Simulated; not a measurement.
# Au4Ba2P8, a composed functional: a self-consistent calculation at fixed positions

Program: an electronic-structure code (development build), plane waves with its own PAW datasets. The cell matches entry 4335202 of the Crystallography Open Database, at 0.960 times its volume per atom.

## Input

Lengths are in Å, energies in eV and positions fractional. Keys for the starting density, mixing and convergence are left out.

```yaml
crystal:
  lattice:
    - [0.0, 4.3736364, 10.77452504]
    - [3.21455123, 0.0, 10.77452504]
    - [3.21455123, 4.3736364, 0.0]
  atoms:
    - { symbol: Au, position: [0.28814, 0.28814, 0.96186] }
    - { symbol: Au, position: [0.96186, 0.96186, 0.28814] }
    - { symbol: Au, position: [0.71186, 0.71186, 0.03814] }
    - { symbol: Au, position: [0.03814, 0.03814, 0.71186] }
    - { symbol: Ba, position: [0.125, 0.125, 0.125] }
    - { symbol: Ba, position: [0.875, 0.875, 0.875] }
    - { symbol: P, position: [0.11932, 0.47514, 0.39906] }
    - { symbol: P, position: [0.47514, 0.11932, 0.50648] }
    - { symbol: P, position: [0.50648, 0.39906, 0.47514] }
    - { symbol: P, position: [0.39906, 0.50648, 0.11932] }
    - { symbol: P, position: [0.88068, 0.52486, 0.60094] }
    - { symbol: P, position: [0.52486, 0.88068, 0.49352] }
    - { symbol: P, position: [0.49352, 0.60094, 0.52486] }
    - { symbol: P, position: [0.60094, 0.49352, 0.88068] }
kpoints:
  mp_grid: { grid: [4, 4, 4], shift: [0.0, 0.0, 0.0] }
magnetization:
  spin_polarized: false
scf:
  occupations: { method: fermi_dirac }
  lower_state_search: "off"
hamiltonian:
  pseudopotentials: { kind: paw }
  xc: { exchange: pbe, correlation: lyp }
basis:
  ecutwfc: 420
```

## Result

- Free energy: -70487.9050 eV per cell, -5034.8504 eV per atom (its zero depends on the PAW datasets)
- Energy extrapolated to zero smearing: -70487.8939 eV per cell
- Valence electrons: 136
- k-points at the start of the run: 18
- Spin: not polarised

Electrons near each atom are the smooth valence density's integral over a sphere (radii in Å: Au 1.40, Ba 1.40, P 1.39). The spheres may overlap, only waves up to 11 Å⁻¹ are summed, and the values aren't ionic charges.

| Atom | Electrons |
|---|---|
| Au 1 | 18.06 |
| Au 2 | 18.06 |
| Au 3 | 18.06 |
| Au 4 | 18.06 |
| Ba 5 | 7.36 |
| Ba 6 | 7.36 |
| P 7 | 4.92 |
| P 8 | 4.92 |
| P 9 | 4.92 |
| P 10 | 4.92 |
| P 11 | 4.92 |
| P 12 | 4.92 |
| P 13 | 4.92 |
| P 14 | 4.92 |

Long-wave Fourier components of the smooth valence density, as its integral over the cell times exp(-iG·r), in electrons:

| h k l | d, Å | Re | Im |
|---|---|---|---|
| 2 2 0 | 5.387 | 34.4 | 0.00 |
| 0 0 1 | 5.037 | 17.9 | 0.00 |
| 0 1 0 | 5.037 | 17.9 | 0.00 |
| 1 0 0 | 5.037 | 17.9 | 0.00 |
| 1 1 1 | 5.037 | -17.9 | 0.00 |
| 1 1 -1 | 4.202 | -30.7 | 0.00 |
| 1 2 0 | 4.202 | 30.7 | 0.00 |
| 2 1 0 | 4.202 | 30.7 | 0.00 |
| 2 2 1 | 4.202 | 30.7 | 0.00 |
| 0 1 -1 | 4.053 | -14.7 | 0.00 |
| 2 1 1 | 4.053 | 14.7 | 0.00 |
| 2 2 -1 | 3.313 | -24.4 | 0.00 |
| 2 3 0 | 3.313 | -24.4 | 0.00 |
| 3 2 0 | 3.313 | -24.4 | 0.00 |

This state isn't known to be the ground state.
